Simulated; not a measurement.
# S2Au2, r2SCAN +U: a self-consistent calculation at fixed positions

Program: an electronic-structure code (development build), plane waves with its own PAW datasets. The cell is a known structure type with other elements put in, then strained and with its atoms displaced. It was generated, and needn't be a real material.

## Input

Lengths are in Å, energies in eV and positions fractional. Keys for the starting density, mixing and convergence are left out.

```yaml
crystal:
  lattice:
    - [-0.092671, 3.570154, 0.08986]
    - [4.096121, -1.890765, -0.075675]
    - [1.720619, -0.191393, -5.695097]
  atoms:
    - { symbol: S, position: [0.155446, 0.323944, 0.243462] }
    - { symbol: S, position: [0.833603, 0.68921, 0.720475] }
    - { symbol: Au, position: [0.50357, 0.98224, 0.489852] }
    - { symbol: Au, position: [0.027804, 0.020973, 0.998791] }
kpoints:
  mp_grid: { grid: [6, 5, 3], shift: [0.5, 0.0, 0.0] }
magnetization:
  spin_polarized: false
scf:
  occupations: { method: fermi_dirac }
  lower_state_search: "off"
hamiltonian:
  pseudopotentials: { kind: paw }
  xc: r2scan
  hubbard:
    projectors: all-electron-ortho-atomic
    sites: [{ species: Au, l: d, u_eff: 5.02 }]
basis:
  ecutwfc: 500
```

## Result

- Free energy: -28136.9026 eV per cell, -7034.2256 eV per atom (its zero depends on the PAW datasets)
- Energy extrapolated to zero smearing: -28136.8986 eV per cell
- Valence electrons: 50
- k-points at the start of the run: 45
- Spin: not polarised

Electrons near each atom are the smooth valence density's integral over a sphere (radii in Å: S 1.32, Au 1.40). The spheres may overlap, only waves up to 11 Å⁻¹ are summed, and the values aren't ionic charges.

| Atom | Electrons |
|---|---|
| S 1 | 5.48 |
| S 2 | 5.42 |
| Au 3 | 18.05 |
| Au 4 | 18.04 |

Eigenvalues of the Hubbard occupation matrices (for one spin):

- Au 3 5d: 0.80 0.98 0.99 0.99 1.00
- Au 4 5d: 0.91 0.98 0.98 0.99 1.00

Long-wave Fourier components of the smooth valence density, as its integral over the cell times exp(-iG·r), in electrons:

| h k l | d, Å | Re | Im |
|---|---|---|---|
| 0 0 1 | 5.676 | -0.58 | -0.99 |
| 0 1 0 | 3.866 | 24.9 | -0.19 |
| 0 1 1 | 3.751 | -5.80 | -4.55 |
| 1 -1 0 | 3.280 | 3.39 | 1.38 |
| 1 0 0 | 3.194 | 2.84 | -1.75 |
| 1 -1 -1 | 3.078 | 19.1 | -2.77 |
| 1 0 1 | 2.879 | 18.3 | -2.04 |
| 0 0 2 | 2.838 | 17.7 | 0.53 |
| 0 1 -1 | 2.831 | 4.20 | -2.75 |
| 0 1 2 | 2.699 | 23.1 | 1.63 |
| 1 0 -1 | 2.697 | 24.4 | -3.09 |
| 1 -1 1 | 2.650 | 23.9 | -0.51 |
| 1 -1 -2 | 2.355 | -0.93 | 2.02 |
| 1 0 2 | 2.207 | -0.96 | -2.46 |

This state isn't known to be the ground state.
